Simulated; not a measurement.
# Ca2Tb2, PBE: a self-consistent calculation at fixed positions

Program: an electronic-structure code (development build), plane waves with its own PAW datasets. The cell is a known structure type with other elements put in, at an estimated volume. It was generated, and needn't be a real material.

## Input

Lengths are in Å, energies in eV and positions fractional. Keys for the starting density, mixing and convergence are left out.

```yaml
crystal:
  lattice:
    - [2.94730474, 2.94730474, 5.89460949]
    - [5.89460949, 2.94730474, 2.94730474]
    - [2.94730474, 5.89460949, 2.94730474]
  atoms:
    - { symbol: Ca, position: [0.0, 0.0, 0.0] }
    - { symbol: Ca, position: [0.5, 0.5, 0.5] }
    - { symbol: Tb, position: [0.25, 0.25, 0.25], spin: 6.0 }
    - { symbol: Tb, position: [0.75, 0.75, 0.75], spin: -6.0 }
kpoints:
  mp_grid: { grid: [5, 5, 5], shift: [0.0, 0.0, 0.0] }
magnetization:
  spin_polarized: true
scf:
  occupations: { method: gaussian, width: 0.0151 }
hamiltonian:
  pseudopotentials: { kind: paw }
  xc: pbe
basis:
  ecutwfc: 420
```

## Result

- Free energy: -23516.7135 eV per cell, -5879.1784 eV per atom (its zero depends on the PAW datasets)
- Energy extrapolated to zero smearing: -23516.7130 eV per cell
- Valence electrons: 58
- k-points at the start of the run: 63 (the crystal's symmetry wasn't imposed)
- Spin: collinear
- Total spin moment of the cell: about 0.0 μB

Electrons near each atom are the smooth valence density's integral over a sphere (radii in Å: Ca 1.40, Tb 1.40). The spheres may overlap, only waves up to 11 Å⁻¹ are summed, and the values aren't ionic charges. The spin moments are the program's own, from other spheres that don't overlap.

| Atom | Electrons | Spin moment, μB |
|---|---|---|
| Ca 1 | 8.80 | 0.00 |
| Ca 2 | 8.80 | 0.00 |
| Tb 3 | 16.94 | 5.82 |
| Tb 4 | 16.94 | -5.82 |

Long-wave Fourier components of the smooth valence density, as its integral over the cell times exp(-iG·r), in electrons:

| h k l | d, Å | Re | Im |
|---|---|---|---|
| 1 0 1 | 3.403 | -12.8 | 0.00 |
| 0 1 1 | 3.403 | -12.8 | 0.00 |
| 1 1 0 | 3.403 | -12.8 | 0.00 |
| 2 2 2 | 3.403 | -12.8 | 0.00 |
| 1 1 2 | 2.947 | 33.4 | 0.00 |
| 1 2 1 | 2.947 | 33.4 | 0.00 |
| 2 1 1 | 2.947 | 33.4 | 0.00 |
| 0 1 -1 | 2.084 | 24.0 | 0.00 |
| 1 0 -1 | 2.084 | 24.0 | 0.00 |
| 1 -1 0 | 2.084 | 24.0 | 0.00 |
| 2 3 3 | 2.084 | 24.0 | 0.00 |
| 3 2 3 | 2.084 | 24.0 | 0.00 |
| 3 3 2 | 2.084 | 24.0 | 0.00 |
| 0 0 2 | 1.777 | -6.94 | 0.00 |

This state isn't known to be the ground state. An open f shell has many self-consistent states, and a run often ends in a higher one.
